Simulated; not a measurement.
# CaPb3, PBE with spin-orbit coupling: a self-consistent calculation at fixed positions

Program: an electronic-structure code (development build), plane waves with its own PAW datasets. The cell is strained, with displaced atoms. It was generated, and needn't be a real material.

## Input

Lengths are in Å, energies in eV and positions fractional. Keys for the starting density, mixing and convergence are left out.

```yaml
crystal:
  lattice:
    - [4.86984, -0.060458, -0.011491]
    - [-0.060458, 5.022948, 0.064886]
    - [-0.011491, 0.064886, 5.031206]
  atoms:
    - { symbol: Ca, position: [0.937922, 0.036482, 0.975321] }
    - { symbol: Pb, position: [0.027491, 0.496027, 0.480456] }
    - { symbol: Pb, position: [0.482369, 0.99884, 0.519779] }
    - { symbol: Pb, position: [0.577801, 0.488892, 0.939371] }
kpoints:
  mp_grid: { grid: [4, 4, 4], shift: [0.0, 0.0, 0.5] }
magnetization:
  noncollinear: true
  spin_orbit: true
scf:
  occupations: { method: cold, width: 0.0118 }
hamiltonian:
  pseudopotentials: { kind: paw_fr }
  xc: pbe
basis:
  ecutwfc: 420
```

## Result

- Free energy: -37653.0605 eV per cell, -9413.2651 eV per atom (its zero depends on the PAW datasets)
- Energy extrapolated to zero smearing: -37653.0605 eV per cell
- Valence electrons: 52
- k-points at the start of the run: 32
- Spin: spinor wavefunctions, with every site's spin moment under 0.01 μB

Electrons near each atom are the smooth valence density's integral over a sphere (radii in Å: Ca 1.40, Pb 1.40). The spheres may overlap, only waves up to 11 Å⁻¹ are summed, and the values aren't ionic charges.

| Atom | Electrons |
|---|---|
| Ca 1 | 8.45 |
| Pb 2 | 12.05 |
| Pb 3 | 12.06 |
| Pb 4 | 12.11 |

Long-wave Fourier components of the smooth valence density, as its integral over the cell times exp(-iG·r), in electrons:

| h k l | d, Å | Re | Im |
|---|---|---|---|
| 0 0 1 | 5.030 | -3.94 | 5.28 |
| 0 1 0 | 5.021 | -3.40 | -2.72 |
| 1 0 0 | 4.869 | -2.59 | 4.93 |
| 0 1 1 | 3.600 | -1.70 | -2.00 |
| 1 -1 0 | 3.538 | -4.80 | -0.12 |
| 0 1 -1 | 3.509 | -2.50 | -1.70 |
| 1 0 -1 | 3.506 | 0.60 | 12.6 |
| 1 0 1 | 3.491 | -3.33 | 4.54 |
| 1 1 0 | 3.453 | -3.06 | -2.22 |
| 1 -1 -1 | 2.923 | 23.1 | -4.07 |
| 1 1 1 | 2.867 | 26.4 | 1.18 |
| 1 -1 1 | 2.866 | 25.0 | 1.81 |
| 1 1 -1 | 2.828 | 23.7 | -5.18 |
| 0 0 2 | 2.515 | 20.6 | 5.67 |

This state isn't known to be the ground state.
